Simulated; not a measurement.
# Se2Li4, PBE: a self-consistent calculation at fixed positions

Program: an electronic-structure code (development build), plane waves with its own PAW datasets. The cell is strained, with displaced atoms. It was generated, and needn't be a real material.

## Input

Lengths are in Å, energies in eV and positions fractional. Keys for the starting density, mixing and convergence are left out.

```yaml
crystal:
  lattice:
    - [-6.149417, 3.041725, 2.915729]
    - [3.087798, -0.134073, 3.07598]
    - [3.043643, 3.069511, -0.089917]
  atoms:
    - { symbol: Se, position: [0.988233, 0.978949, 0.059118] }
    - { symbol: Se, position: [0.499599, 0.519322, 0.461547] }
    - { symbol: Li, position: [0.127108, 0.395995, 0.384634] }
    - { symbol: Li, position: [0.614926, 0.909446, 0.82815] }
    - { symbol: Li, position: [0.368976, 0.11158, 0.100473] }
    - { symbol: Li, position: [0.890332, 0.621124, 0.571145] }
kpoints:
  mp_grid: { grid: [3, 5, 5], shift: [0.0, 0.0, 0.0] }
magnetization:
  spin_polarized: false
scf:
  occupations: { method: cold, width: 0.2372 }
  lower_state_search: "off"
hamiltonian:
  pseudopotentials: { kind: paw }
  xc: pbe
basis:
  ecutwfc: 420
```

## Result

- Free energy: -11764.0528 eV per cell, -1960.6755 eV per atom (its zero depends on the PAW datasets)
- Energy extrapolated to zero smearing: -11764.0528 eV per cell
- Valence electrons: 44
- k-points at the start of the run: 38
- Spin: not polarised

Electrons near each atom are the smooth valence density's integral over a sphere (radii in Å: Se 1.40, Li 1.40). The spheres may overlap, only waves up to 11 Å⁻¹ are summed, and the values aren't ionic charges.

| Atom | Electrons |
|---|---|
| Se 1 | 15.13 |
| Se 2 | 15.09 |
| Li 3 | 2.69 |
| Li 4 | 2.68 |
| Li 5 | 2.65 |
| Li 6 | 2.84 |

Long-wave Fourier components of the smooth valence density, as its integral over the cell times exp(-iG·r), in electrons:

| h k l | d, Å | Re | Im |
|---|---|---|---|
| 1 0 0 | 6.946 | 0.06 | 0.67 |
| 0 1 0 | 3.776 | 0.17 | 3.13 |
| 0 0 1 | 3.772 | -1.25 | -7.47 |
| 1 -1 -1 | 3.674 | 0.25 | 5.24 |
| 1 -1 0 | 3.666 | 23.4 | 0.72 |
| 1 0 -1 | 3.597 | 22.2 | 2.57 |
| 2 0 0 | 3.473 | 24.2 | 1.81 |
| 0 1 1 | 3.460 | 24.8 | -1.27 |
| 1 0 1 | 3.090 | 14.2 | -1.92 |
| 2 -1 -1 | 3.070 | 14.2 | 3.82 |
| 1 1 0 | 3.053 | 14.5 | 1.43 |
| 2 -1 0 | 2.885 | 0.18 | -1.66 |
| 2 0 -1 | 2.820 | -2.07 | 7.54 |
| 1 1 1 | 2.727 | 0.38 | -3.40 |

This state isn't known to be the ground state.
